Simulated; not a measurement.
# Cr2Se2Ge2, a composed functional: a self-consistent calculation at fixed positions

Program: an electronic-structure code (development build), plane waves with its own PAW datasets. The cell is a known structure type with other elements put in, at an estimated volume. It was generated, and needn't be a real material.

## Input

Lengths are in Å, energies in eV and positions fractional. Keys for the starting density, mixing and convergence are left out.

```yaml
crystal:
  lattice:
    - [3.651271, 0.0, 0.0]
    - [0.0, 3.651271, 0.0]
    - [0.0, 0.0, 8.148857]
  atoms:
    - { symbol: Cr, position: [0.0, 0.5, 0.263], spin: 2.1 }
    - { symbol: Cr, position: [0.5, 0.0, 0.737], spin: -2.1 }
    - { symbol: Se, position: [0.0, 0.5, 0.62] }
    - { symbol: Se, position: [0.5, 0.0, 0.38] }
    - { symbol: Ge, position: [0.0, 0.0, 0.0] }
    - { symbol: Ge, position: [0.5, 0.5, 0.0] }
  symmetry: { detect: false, time_reversal: true }
kpoints:
  mp_grid: { grid: [3, 3, 1], shift: [0, 0, 0] }
magnetization:
  spin_polarized: true
scf:
  occupations: { method: fermi_dirac }
hamiltonian:
  pseudopotentials: { kind: paw }
  xc:
    exchange: pbe
    correlation: pbe
    exx: { coeff: 0.399, omega: 0.265 }
basis:
  ecutwfc: 420
```

## Result

The hybrid ran on the mesh above. Its free energy and density were then corrected to a 5×5×3 mesh, by adding the change that a PBE run showed between the two meshes.

- Free energy: -26289.0435 eV per cell, -4381.5072 eV per atom (its zero depends on the PAW datasets)
- Valence electrons: 88
- k-points at the start of the run: 5
- Spin: collinear
- Total spin moment of the cell: about 0.2 μB

Electrons near each atom are the smooth valence density's integral over a sphere (radii in Å: Cr 1.40, Se 1.40, Ge 1.40). The spheres may overlap, only waves up to 11 Å⁻¹ are summed, and the values aren't ionic charges. The spin moments are the program's own, from other spheres that don't overlap.

| Atom | Electrons | Spin moment, μB |
|---|---|---|
| Cr 1 | 12.93 | 3.69 |
| Cr 2 | 12.93 | -3.66 |
| Se 3 | 14.97 | 0.36 |
| Se 4 | 14.97 | -0.33 |
| Ge 5 | 13.06 | 0.03 |
| Ge 6 | 13.05 | 0.06 |

Long-wave Fourier components of the smooth valence density, as its integral over the cell times exp(-iG·r), in electrons:

| h k l | d, Å | Re | Im |
|---|---|---|---|
| 0 0 1 | 8.149 | 2.15 | 0.00 |
| 0 0 2 | 4.074 | 2.21 | 0.02 |
| 0 1 0 | 3.651 | 0.02 | 0.00 |
| 0 1 1 | 3.332 | 0.01 | 3.99 |
| 0 1 -1 | 3.332 | 0.01 | -3.99 |
| 1 0 1 | 3.332 | 0.00 | -3.99 |
| 1 0 -1 | 3.332 | 0.00 | 3.99 |
| 0 1 2 | 2.719 | 0.02 | 17.5 |
| 0 1 -2 | 2.719 | 0.02 | -17.5 |
| 1 0 2 | 2.719 | 0.00 | -17.5 |
| 1 0 -2 | 2.719 | 0.00 | 17.5 |
| 0 0 3 | 2.716 | 35.4 | 0.01 |
| 1 1 0 | 2.582 | -18.9 | 0.00 |
| 1 -1 0 | 2.582 | -18.9 | 0.00 |

This state isn't known to be the ground state.
